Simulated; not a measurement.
# Os2Mo6, a composed functional: a self-consistent calculation at fixed positions

Program: an electronic-structure code (development build), plane waves with its own PAW datasets. The cell matches entry 1538575 of the Crystallography Open Database, at 0.998 times its volume per atom.

## Input

Lengths are in Å, energies in eV and positions fractional. Keys for the starting density, mixing and convergence are left out.

```yaml
crystal:
  lattice:
    - [4.96538121, 0.0, 0.0]
    - [0.0, 4.96538121, 0.0]
    - [0.0, 0.0, 4.96538121]
  atoms:
    - { symbol: Os, position: [0.0, 0.0, 0.0] }
    - { symbol: Os, position: [0.5, 0.5, 0.5] }
    - { symbol: Mo, position: [0.25, 0.0, 0.5] }
    - { symbol: Mo, position: [0.5, 0.75, 0.0] }
    - { symbol: Mo, position: [0.75, 0.0, 0.5] }
    - { symbol: Mo, position: [0.5, 0.25, 0.0] }
    - { symbol: Mo, position: [0.0, 0.5, 0.75] }
    - { symbol: Mo, position: [0.0, 0.5, 0.25] }
kpoints:
  mp_grid: { grid: [2, 2, 2], shift: [0, 0, 0] }
magnetization:
  spin_polarized: false
scf:
  occupations: { method: fermi_dirac }
hamiltonian:
  pseudopotentials: { kind: paw }
  xc: { exchange: pbe, correlation: pbe, exx: { coeff: 0.237 } }
basis:
  ecutwfc: 420
```

## Result

The hybrid ran on the mesh above. Its free energy and density were then corrected to a 4×4×4 mesh, by adding the change that a PBE run showed between the two meshes.

- Free energy: -52510.3634 eV per cell, -6563.7954 eV per atom (its zero depends on the PAW datasets)
- Valence electrons: 116
- k-points at the start of the run: 4
- Spin: not polarised

Electrons near each atom are the smooth valence density's integral over a sphere (radii in Å: Os 1.40, Mo 1.40). The spheres may overlap, only waves up to 11 Å⁻¹ are summed, and the values aren't ionic charges.

| Atom | Electrons |
|---|---|
| Os 1 | 15.06 |
| Os 2 | 15.06 |
| Mo 3 | 12.91 |
| Mo 4 | 12.91 |
| Mo 5 | 12.91 |
| Mo 6 | 12.91 |
| Mo 7 | 12.91 |
| Mo 8 | 12.91 |

Long-wave Fourier components of the smooth valence density, as its integral over the cell times exp(-iG·r), in electrons:

| h k l | d, Å | Re | Im |
|---|---|---|---|
| 0 1 1 | 3.511 | 3.09 | 0.00 |
| 0 1 -1 | 3.511 | 3.09 | 0.00 |
| 1 0 1 | 3.511 | 3.09 | 0.00 |
| 1 0 -1 | 3.511 | 3.09 | 0.00 |
| 1 1 0 | 3.511 | 3.09 | 0.00 |
| 1 -1 0 | 3.511 | 3.09 | 0.00 |
| 0 0 2 | 2.483 | 26.7 | 0.00 |
| 0 2 0 | 2.483 | 26.7 | 0.00 |
| 2 0 0 | 2.483 | 26.7 | 0.00 |
| 0 1 2 | 2.221 | 20.5 | 0.00 |
| 0 1 -2 | 2.221 | 20.5 | 0.00 |
| 0 2 1 | 2.221 | -20.5 | 0.00 |
| 0 2 -1 | 2.221 | -20.5 | 0.00 |
| 1 0 2 | 2.221 | -20.5 | 0.00 |

This state isn't known to be the ground state.
